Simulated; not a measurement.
# F4S4Cs6, r2SCAN: a self-consistent calculation at fixed positions

Program: an electronic-structure code (development build), plane waves with its own PAW datasets. The cell is a known structure type with other elements put in, at an estimated volume. It was generated, and needn't be a real material.

## Input

Lengths are in Å, energies in eV and positions fractional. Keys for the starting density, mixing and convergence are left out.

```yaml
crystal:
  lattice:
    - [-4.621159, 4.621159, 4.621159]
    - [4.621159, -4.621159, 4.621159]
    - [4.621159, 4.621159, -4.621159]
  atoms:
    - { symbol: F, position: [0.08, 0.08, 0.08] }
    - { symbol: F, position: [0.5, 0.0, 0.42] }
    - { symbol: F, position: [0.42, 0.5, 0.0] }
    - { symbol: F, position: [0.0, 0.42, 0.5] }
    - { symbol: S, position: [0.576, 0.576, 0.576] }
    - { symbol: S, position: [0.5, 0.0, 0.924] }
    - { symbol: S, position: [0.924, 0.5, 0.0] }
    - { symbol: S, position: [0.0, 0.924, 0.5] }
    - { symbol: Cs, position: [0.25, 0.578, 0.328] }
    - { symbol: Cs, position: [0.75, 0.922, 0.172] }
    - { symbol: Cs, position: [0.328, 0.25, 0.578] }
    - { symbol: Cs, position: [0.172, 0.75, 0.922] }
    - { symbol: Cs, position: [0.578, 0.328, 0.25] }
    - { symbol: Cs, position: [0.922, 0.172, 0.75] }
kpoints:
  mp_grid: { grid: [3, 3, 3], shift: [0.0, 0.0, 0.0] }
magnetization:
  spin_polarized: false
scf:
  occupations: { method: gaussian, width: 0.0141 }
  lower_state_search: "off"
hamiltonian:
  pseudopotentials: { kind: paw }
  xc: r2scan
basis:
  ecutwfc: 500
```

## Result

- Free energy: -40978.0192 eV per cell, -2927.0014 eV per atom (its zero depends on the PAW datasets)
- Energy extrapolated to zero smearing: -40978.0166 eV per cell
- Valence electrons: 106
- k-points at the start of the run: 4
- Spin: not polarised

Electrons near each atom are the smooth valence density's integral over a sphere (radii in Å: F 0.96, S 1.32, Cs 1.40). The spheres may overlap, only waves up to 11 Å⁻¹ are summed, and the values aren't ionic charges.

| Atom | Electrons |
|---|---|
| F 1 | 6.68 |
| F 2 | 6.68 |
| F 3 | 6.68 |
| F 4 | 6.68 |
| S 5 | 5.17 |
| S 6 | 5.17 |
| S 7 | 5.17 |
| S 8 | 5.17 |
| Cs 9 | 6.74 |
| Cs 10 | 6.74 |
| Cs 11 | 6.74 |
| Cs 12 | 6.74 |
| Cs 13 | 6.74 |
| Cs 14 | 6.74 |

Long-wave Fourier components of the smooth valence density, as its integral over the cell times exp(-iG·r), in electrons:

| h k l | d, Å | Re | Im |
|---|---|---|---|
| 1 0 -1 | 6.535 | 0.00 | -7.60 |
| 1 -1 0 | 6.535 | 0.00 | 7.60 |
| 0 0 1 | 6.535 | 0.00 | -7.60 |
| 0 1 0 | 6.535 | 0.00 | -7.60 |
| 0 1 -1 | 6.535 | 0.00 | 7.60 |
| 1 0 0 | 6.535 | 0.00 | -7.60 |
| 1 -1 -1 | 4.621 | 1.81 | 0.00 |
| 1 1 -1 | 4.621 | 1.81 | 0.00 |
| 1 -1 1 | 4.621 | 1.81 | 0.00 |
| 1 0 -2 | 3.773 | -2.78 | -3.60 |
| 1 -2 0 | 3.773 | 2.78 | 3.60 |
| 1 -2 1 | 3.773 | -2.78 | -3.60 |
| 2 0 -1 | 3.773 | 2.78 | -3.60 |
| 2 -1 0 | 3.773 | -2.78 | 3.60 |

This state isn't known to be the ground state.
